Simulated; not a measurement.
# Mo4Zn4O16, a composed functional: a self-consistent calculation at fixed positions

Program: an electronic-structure code (development build), plane waves with its own PAW datasets. The cell is strained, with displaced atoms. It was generated, and needn't be a real material.

## Input

Lengths are in Å, energies in eV and positions fractional. Keys for the starting density, mixing and convergence are left out.

```yaml
crystal:
  lattice:
    - [4.837373, -0.048523, -5.023085]
    - [0.030037, 5.763179, 0.085855]
    - [4.611735, 0.097709, 4.857868]
  atoms:
    - { symbol: Mo, position: [0.354622, 0.809874, 0.621511] }
    - { symbol: Mo, position: [0.880958, 0.81979, 0.125613] }
    - { symbol: Mo, position: [0.10661, 0.195248, 0.871824] }
    - { symbol: Mo, position: [0.620024, 0.20116, 0.368833] }
    - { symbol: Zn, position: [0.390699, 0.708562, 0.119272] }
    - { symbol: Zn, position: [0.898723, 0.70477, 0.631346] }
    - { symbol: Zn, position: [0.118974, 0.321544, 0.375491] }
    - { symbol: Zn, position: [0.605961, 0.30643, 0.878288] }
    - { symbol: O, position: [0.425862, 0.63136, 0.816941] }
    - { symbol: O, position: [0.932261, 0.612452, 0.326016] }
    - { symbol: O, position: [0.312132, 0.653856, 0.420851] }
    - { symbol: O, position: [0.815297, 0.636921, 0.928479] }
    - { symbol: O, position: [0.063157, 0.388853, 0.67104] }
    - { symbol: O, position: [0.573795, 0.380437, 0.16104] }
    - { symbol: O, position: [0.175202, 0.371869, 0.081312] }
    - { symbol: O, position: [0.666629, 0.348534, 0.583192] }
    - { symbol: O, position: [0.119133, 0.896821, 0.687965] }
    - { symbol: O, position: [0.620988, 0.922202, 0.178955] }
    - { symbol: O, position: [0.125784, 0.905292, 0.110598] }
    - { symbol: O, position: [0.63472, 0.908578, 0.590567] }
    - { symbol: O, position: [0.368398, 0.091382, 0.836634] }
    - { symbol: O, position: [0.880347, 0.098922, 0.330239] }
    - { symbol: O, position: [0.366938, 0.126295, 0.40411] }
    - { symbol: O, position: [0.865537, 0.11991, 0.927971] }
kpoints:
  mp_grid: { grid: [3, 3, 3], shift: [0.0, 0.5, 0.5] }
magnetization:
  spin_polarized: false
scf:
  occupations: { method: fermi_dirac }
  lower_state_search: "off"
hamiltonian:
  pseudopotentials: { kind: paw }
  xc: { exchange: r2scan, correlation: pbe }
basis:
  ecutwfc: 500
```

## Result

- Free energy: -42270.0082 eV per cell, -1761.2503 eV per atom (its zero depends on the PAW datasets)
- Energy extrapolated to zero smearing: -42270.0082 eV per cell
- Valence electrons: 200
- k-points at the start of the run: 14
- Spin: not polarised

Electrons near each atom are the smooth valence density's integral over a sphere (radii in Å: Mo 1.40, Zn 1.40, O 0.95). The spheres may overlap, only waves up to 11 Å⁻¹ are summed, and the values aren't ionic charges.

| Atom | Electrons |
|---|---|
| Mo 1 | 14.50 |
| Mo 2 | 14.08 |
| Mo 3 | 14.05 |
| Mo 4 | 14.32 |
| Zn 5 | 11.11 |
| Zn 6 | 11.33 |
| Zn 7 | 11.34 |
| Zn 8 | 11.34 |
| O 9 | 5.87 |
| O 10 | 5.80 |
| O 11 | 5.93 |
| O 12 | 5.80 |
| O 13 | 5.85 |
| O 14 | 5.87 |
| O 15 | 5.76 |
| O 16 | 5.86 |
| O 17 | 5.90 |
| O 18 | 5.79 |
| O 19 | 5.84 |
| O 20 | 5.69 |
| O 21 | 5.77 |
| O 22 | 5.78 |
| O 23 | 5.81 |
| O 24 | 5.86 |

Long-wave Fourier components of the smooth valence density, as the integral over the cell of the density times exp(-iG·r), in electrons:

| h k l | d, Å | Re | Im |
|---|---|---|---|
| 1 0 0 | 6.966 | 2.45 | -1.63 |
| 0 0 1 | 6.689 | 1.30 | -1.15 |
| 0 1 0 | 5.761 | 8.13 | -1.15 |
| 1 0 -1 | 4.936 | -3.48 | 1.71 |
| 1 0 1 | 4.721 | 9.21 | 3.72 |
| 1 -1 0 | 4.468 | -4.06 | -1.10 |
| 0 1 1 | 4.428 | -0.62 | -1.57 |
| 1 1 0 | 4.412 | 2.90 | 3.30 |
| 0 1 -1 | 4.305 | 2.73 | 0.05 |
| 1 -1 -1 | 3.805 | 11.8 | 1.00 |
| 1 1 -1 | 3.694 | -7.13 | -5.23 |
| 1 1 1 | 3.672 | 30.4 | -2.03 |
| 1 -1 1 | 3.631 | 35.7 | 0.74 |
| 2 0 0 | 3.483 | 7.42 | -1.35 |

This state isn't known to be the ground state.
